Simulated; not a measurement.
# Tm2Br2O2, HSE06: a self-consistent calculation at fixed positions

Program: an electronic-structure code (development build), plane waves with its own PAW datasets. The cell is a known structure type with other elements put in, at an estimated volume. It was generated, and needn't be a real material.

## Input

Lengths are in Å, energies in eV and positions fractional. Keys for the starting density, mixing and convergence are left out.

```yaml
crystal:
  lattice:
    - [3.793353, 0.0, 0.0]
    - [0.0, 3.793353, 0.0]
    - [0.0, 0.0, 8.417805]
  atoms:
    - { symbol: Tm, position: [0.75, 0.75, 0.36724], spin: 2.0 }
    - { symbol: Tm, position: [0.25, 0.25, 0.63276], spin: -2.0 }
    - { symbol: Br, position: [0.25, 0.25, 0.1718] }
    - { symbol: Br, position: [0.75, 0.75, 0.8282] }
    - { symbol: O, position: [0.75, 0.25, 0.5] }
    - { symbol: O, position: [0.25, 0.75, 0.5] }
kpoints:
  mp_grid: { grid: [5, 5, 2], shift: [0, 0, 0] }
magnetization:
  spin_polarized: true
scf:
  occupations: { method: methfessel_paxton, width: 0.0768 }
hamiltonian:
  pseudopotentials: { kind: paw }
  xc: hse06
basis:
  ecutwfc: 420
```

## Result

- Free energy: -32538.7363 eV per cell, -5423.1227 eV per atom (its zero depends on the PAW datasets)
- Energy extrapolated to zero smearing: -32538.7363 eV per cell
- Valence electrons: 72
- k-points at the start of the run: 12
- Spin: collinear
- Total spin moment of the cell: about 0.0 μB

Electrons near each atom are the smooth valence density's integral over a sphere (radii in Å: Tm 1.40, Br 1.40, O 0.95). The spheres may overlap, only waves up to 11 Å⁻¹ are summed, and the values aren't ionic charges. The spin moments are the program's own, from other spheres that don't overlap.

| Atom | Electrons | Spin moment, μB |
|---|---|---|
| Tm 1 | 20.81 | 1.97 |
| Tm 2 | 20.81 | -1.97 |
| Br 3 | 6.16 | 0.00 |
| Br 4 | 6.16 | 0.00 |
| O 5 | 5.84 | 0.00 |
| O 6 | 5.84 | 0.00 |

Long-wave Fourier components of the smooth valence density, as its integral over the cell times exp(-iG·r), in electrons:

| h k l | d, Å | Re | Im |
|---|---|---|---|
| 0 0 1 | 8.418 | -34.6 | 0.00 |
| 0 0 2 | 4.209 | 2.26 | 0.00 |
| 0 1 1 | 3.458 | 18.3 | 0.01 |
| 0 1 -1 | 3.458 | -18.3 | -0.01 |
| 1 0 1 | 3.458 | 18.3 | 0.00 |
| 1 0 -1 | 3.458 | -18.3 | 0.00 |
| 0 1 2 | 2.818 | -34.1 | 0.00 |
| 0 1 -2 | 2.818 | 34.1 | 0.00 |
| 1 0 2 | 2.818 | -34.1 | 0.00 |
| 1 0 -2 | 2.818 | 34.1 | 0.00 |
| 0 0 3 | 2.806 | 10.4 | 0.00 |
| 1 1 0 | 2.682 | -25.0 | 0.00 |
| 1 -1 0 | 2.682 | 25.0 | 0.00 |
| 1 1 1 | 2.556 | 8.91 | -0.01 |

This state isn't known to be the ground state. A hybrid can settle in a wrong state on a partly filled d or f shell, so these values are doubtful.
